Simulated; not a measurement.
# Rh3NdB, r2SCAN: a self-consistent calculation at fixed positions

Program: an electronic-structure code (development build), plane waves with its own PAW datasets. The cell is strained, with displaced atoms. It was generated, and needn't be a real material.

## Input

Lengths are in Å, energies in eV and positions fractional. Keys for the starting density, mixing and convergence are left out.

```yaml
crystal:
  lattice:
    - [4.178682, 0.036092, -0.016056]
    - [0.036092, 4.075021, -0.091518]
    - [-0.016056, -0.091518, 4.09653]
  atoms:
    - { symbol: Rh, position: [0.987134, 0.531609, 0.488869], spin: 1.0 }
    - { symbol: Rh, position: [0.519004, 0.983353, 0.497575], spin: 1.0 }
    - { symbol: Rh, position: [0.509946, 0.528804, 0.969113], spin: 1.0 }
    - { symbol: Nd, position: [0.032074, 0.979476, 0.992885], spin: 3.0 }
    - { symbol: B, position: [0.50891, 0.47543, 0.474924] }
kpoints:
  mp_grid: { grid: [4, 5, 5], shift: [0.0, 0.0, 0.0] }
magnetization:
  spin_polarized: true
scf:
  occupations: { method: fermi_dirac }
hamiltonian:
  pseudopotentials: { kind: paw }
  xc: r2scan
basis:
  ecutwfc: 500
```

## Result

- Free energy: -26750.6881 eV per cell, -5350.1376 eV per atom (its zero depends on the PAW datasets)
- Energy extrapolated to zero smearing: -26750.6410 eV per cell
- Valence electrons: 68
- k-points at the start of the run: 51
- Spin: collinear
- Total spin moment of the cell: about 2.9 μB

Electrons near each atom are the smooth valence density's integral over a sphere (radii in Å: Rh 1.40, Nd 1.40, B 1.15). The spheres may overlap, only waves up to 11 Å⁻¹ are summed, and the values aren't ionic charges. The spin moments are the program's own, from other spheres that don't overlap.

| Atom | Electrons | Spin moment, μB |
|---|---|---|
| Rh 1 | 16.69 | -0.08 |
| Rh 2 | 16.74 | -0.07 |
| Rh 3 | 16.72 | -0.08 |
| Nd 4 | 11.82 | 2.98 |
| B 5 | 3.59 | 0.00 |

Long-wave Fourier components of the smooth valence density, as its integral over the cell times exp(-iG·r), in electrons:

| h k l | d, Å | Re | Im |
|---|---|---|---|
| 1 0 0 | 4.178 | -6.21 | 1.77 |
| 0 0 1 | 4.093 | -6.28 | 1.52 |
| 0 1 0 | 4.072 | -5.72 | 7.20 |
| 0 1 -1 | 2.953 | -2.48 | 0.69 |
| 1 1 0 | 2.941 | -3.13 | -1.47 |
| 1 0 -1 | 2.934 | -2.86 | -0.71 |
| 1 0 1 | 2.913 | -2.83 | -4.92 |
| 1 -1 0 | 2.891 | -2.69 | -1.67 |
| 0 1 1 | 2.824 | -3.11 | -1.22 |
| 1 1 -1 | 2.432 | 29.0 | -6.07 |
| 1 -1 1 | 2.392 | 28.0 | 2.58 |
| 1 1 1 | 2.348 | 28.6 | -1.11 |
| 1 -1 -1 | 2.332 | 27.7 | -2.14 |
| 2 0 0 | 2.089 | 24.8 | -2.81 |

This state isn't known to be the ground state. An open f shell has many self-consistent states, and a run often ends in a higher one.
